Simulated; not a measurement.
# Na2Rb6Be4F15, a composed functional: a self-consistent calculation at fixed positions

Program: an electronic-structure code (development build), plane waves with its own PAW datasets. The cell is a crystal's, with a point defect. It was generated, and needn't be a real material.

## Input

Lengths are in Å, energies in eV and positions fractional. Keys for the starting density, mixing and convergence are left out.

```yaml
crystal:
  lattice:
    - [8.38744, 4.817068, -0.015602]
    - [-2.894387, 4.987803, 0.034372]
    - [-0.032524, 0.032884, 7.433788]
  atoms:
    - { symbol: Na, position: [0.000443, 0.990052, 0.99667] }
    - { symbol: Na, position: [0.499666, 0.499618, 0.002497] }
    - { symbol: Rb, position: [0.997691, 0.998796, 0.503881] }
    - { symbol: Rb, position: [0.500492, 0.502488, 0.501401] }
    - { symbol: Rb, position: [0.166972, 0.501136, 0.148353] }
    - { symbol: Rb, position: [0.667993, 0.006352, 0.142444] }
    - { symbol: Rb, position: [0.331301, 0.993402, 0.851923] }
    - { symbol: Rb, position: [0.837342, 0.497729, 0.853953] }
    - { symbol: Be, position: [0.165499, 0.492937, 0.743746] }
    - { symbol: Be, position: [0.669632, 0.997816, 0.742167] }
    - { symbol: Be, position: [0.331991, 0.995954, 0.258081] }
    - { symbol: Be, position: [0.832549, 0.502212, 0.251032] }
    - { symbol: F, position: [0.167532, 0.501382, 0.541567] }
    - { symbol: F, position: [0.665506, 0.997311, 0.540954] }
    - { symbol: F, position: [0.335281, 0.995987, 0.461322] }
    - { symbol: F, position: [0.832136, 0.49859, 0.459353] }
    - { symbol: F, position: [0.091872, 0.724313, 0.830514] }
    - { symbol: F, position: [0.592454, 0.217439, 0.825464] }
    - { symbol: F, position: [0.092488, 0.283398, 0.825202] }
    - { symbol: F, position: [0.593191, 0.786297, 0.828539] }
    - { symbol: F, position: [0.312231, 0.502062, 0.827915] }
    - { symbol: F, position: [0.811758, 0.000907, 0.826454] }
    - { symbol: F, position: [0.910459, 0.281742, 0.176902] }
    - { symbol: F, position: [0.188085, 0.002282, 0.177784] }
    - { symbol: F, position: [0.688082, 0.503251, 0.172126] }
    - { symbol: F, position: [0.405362, 0.223852, 0.173824] }
    - { symbol: F, position: [0.906762, 0.723033, 0.169963] }
kpoints:
  mp_grid: { grid: [2, 3, 3], shift: [0.0, 0.5, 0.5] }
magnetization:
  spin_polarized: false
scf:
  occupations: { method: fermi_dirac }
  lower_state_search: "off"
hamiltonian:
  pseudopotentials: { kind: paw }
  xc: { exchange: r2scan, correlation: pbesol }
basis:
  ecutwfc: 500
```

## Result

- Free energy: -35274.5403 eV per cell, -1306.4645 eV per atom (its zero depends on the PAW datasets)
- Energy extrapolated to zero smearing: -35274.4867 eV per cell
- Valence electrons: 185
- k-points at the start of the run: 10
- Spin: not polarised

Electrons near each atom are the smooth valence density's integral over a sphere (radii in Å: Na 1.40, Rb 1.40, Be 1.31, F 0.96). The spheres may overlap, only waves up to 11 Å⁻¹ are summed, and the values aren't ionic charges.

| Atom | Electrons |
|---|---|
| Na 1 | 8.52 |
| Na 2 | 8.46 |
| Rb 3 | 7.45 |
| Rb 4 | 7.46 |
| Rb 5 | 7.52 |
| Rb 6 | 7.52 |
| Rb 7 | 7.51 |
| Rb 8 | 7.51 |
| Be 9 | 5.87 |
| Be 10 | 6.13 |
| Be 11 | 4.84 |
| Be 12 | 5.80 |
| F 13 | 6.81 |
| F 14 | 6.81 |
| F 15 | 6.80 |
| F 16 | 6.79 |
| F 17 | 6.81 |
| F 18 | 6.82 |
| F 19 | 6.84 |
| F 20 | 6.83 |
| F 21 | 6.83 |
| F 22 | 6.84 |
| F 23 | 6.82 |
| F 24 | 6.83 |
| F 25 | 6.84 |
| F 26 | 6.80 |
| F 27 | 6.83 |

Long-wave Fourier components of the smooth valence density, as its integral over the cell times exp(-iG·r), in electrons:

| h k l | d, Å | Re | Im |
|---|---|---|---|
| 1 0 0 | 9.672 | 5.96 | 3.68 |
| 0 0 1 | 7.433 | 28.1 | 6.33 |
| 1 0 -1 | 5.903 | -0.09 | 6.34 |
| 1 0 1 | 5.885 | 5.90 | -2.78 |
| 0 1 0 | 5.766 | -0.97 | -5.41 |
| 1 -1 0 | 4.963 | 5.82 | -4.28 |
| 1 1 0 | 4.943 | -0.32 | 6.54 |
| 2 0 0 | 4.836 | -0.10 | -5.56 |
| 0 1 1 | 4.583 | -6.37 | -0.21 |
| 0 1 -1 | 4.530 | 5.09 | -4.27 |
| 1 -1 -1 | 4.150 | 33.2 | 1.84 |
| 1 1 1 | 4.133 | -4.68 | 5.93 |
| 1 -1 1 | 4.105 | -10.3 | -7.02 |
| 1 1 -1 | 4.100 | 21.2 | 1.77 |

This state isn't known to be the ground state.
